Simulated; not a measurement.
# Ce2Si2, r2SCAN +U: a self-consistent calculation at fixed positions

Program: an electronic-structure code (development build), plane waves with its own PAW datasets. The cell is a known structure type with other elements put in, at an estimated volume. It was generated, and needn't be a real material.

## Input

Lengths are in Å, energies in eV and positions fractional. Keys for the starting density, mixing and convergence are left out.

```yaml
crystal:
  lattice:
    - [3.838571, 0.0, 0.0]
    - [-1.919286, 1.108101, 8.606676]
    - [1.919286, -3.324304, 0.0]
  atoms:
    - { symbol: Ce, position: [0.22101, 0.66303, 0.22101] }
    - { symbol: Ce, position: [0.77899, 0.33697, 0.77899] }
    - { symbol: Si, position: [0.3843, 0.1529, 0.3843] }
    - { symbol: Si, position: [0.6157, 0.8471, 0.6157] }
kpoints:
  mp_grid: { grid: [6, 2, 6], shift: [0.0, 0.5, 0.0] }
magnetization:
  spin_polarized: false
scf:
  occupations: { method: fermi_dirac }
hamiltonian:
  pseudopotentials: { kind: paw }
  xc: r2scan
  hubbard:
    projectors: all-electron-ortho-atomic
    sites: [{ species: Ce, l: f, u_eff: 6.88 }]
basis:
  ecutwfc: 500
```

## Result

- Free energy: -14450.1912 eV per cell, -3612.5478 eV per atom (its zero depends on the PAW datasets)
- Energy extrapolated to zero smearing: -14450.0651 eV per cell
- Valence electrons: 32
- k-points at the start of the run: 36 (the crystal's symmetry wasn't imposed)
- Spin: not polarised

Electrons near each atom are the smooth valence density's integral over a sphere (radii in Å: Ce 1.40, Si 1.40). The spheres may overlap, only waves up to 11 Å⁻¹ are summed, and the values aren't ionic charges.

| Atom | Electrons |
|---|---|
| Ce 1 | 9.42 |
| Ce 2 | 9.42 |
| Si 3 | 3.17 |
| Si 4 | 3.17 |

Eigenvalues of the Hubbard occupation matrices (for one spin):

- Ce 1 4f: 0.01 0.01 0.01 0.01 0.01 0.02 0.21
- Ce 2 4f: 0.01 0.01 0.01 0.01 0.01 0.02 0.21

Long-wave Fourier components of the smooth valence density, as its integral over the cell times exp(-iG·r), in electrons:

| h k l | d, Å | Re | Im |
|---|---|---|---|
| 0 1 0 | 8.607 | -6.89 | 0.00 |
| 0 2 0 | 4.303 | -8.34 | 0.00 |
| 0 0 1 | 3.297 | -0.17 | 0.00 |
| 1 -1 1 | 3.297 | -0.17 | -0.01 |
| 1 0 0 | 3.297 | -0.17 | 0.00 |
| 0 1 -1 | 3.219 | -8.83 | 0.01 |
| 1 0 1 | 3.219 | -8.81 | -0.01 |
| 1 -1 0 | 3.219 | -8.83 | -0.01 |
| 0 1 1 | 2.955 | 4.61 | 0.01 |
| 1 -2 1 | 2.955 | 4.62 | 0.02 |
| 1 1 0 | 2.955 | 4.61 | 0.01 |
| 0 3 0 | 2.869 | 6.20 | 0.00 |
| 0 2 -1 | 2.795 | 7.60 | -0.01 |
| 1 1 1 | 2.795 | 7.59 | 0.02 |

This state isn't known to be the ground state.
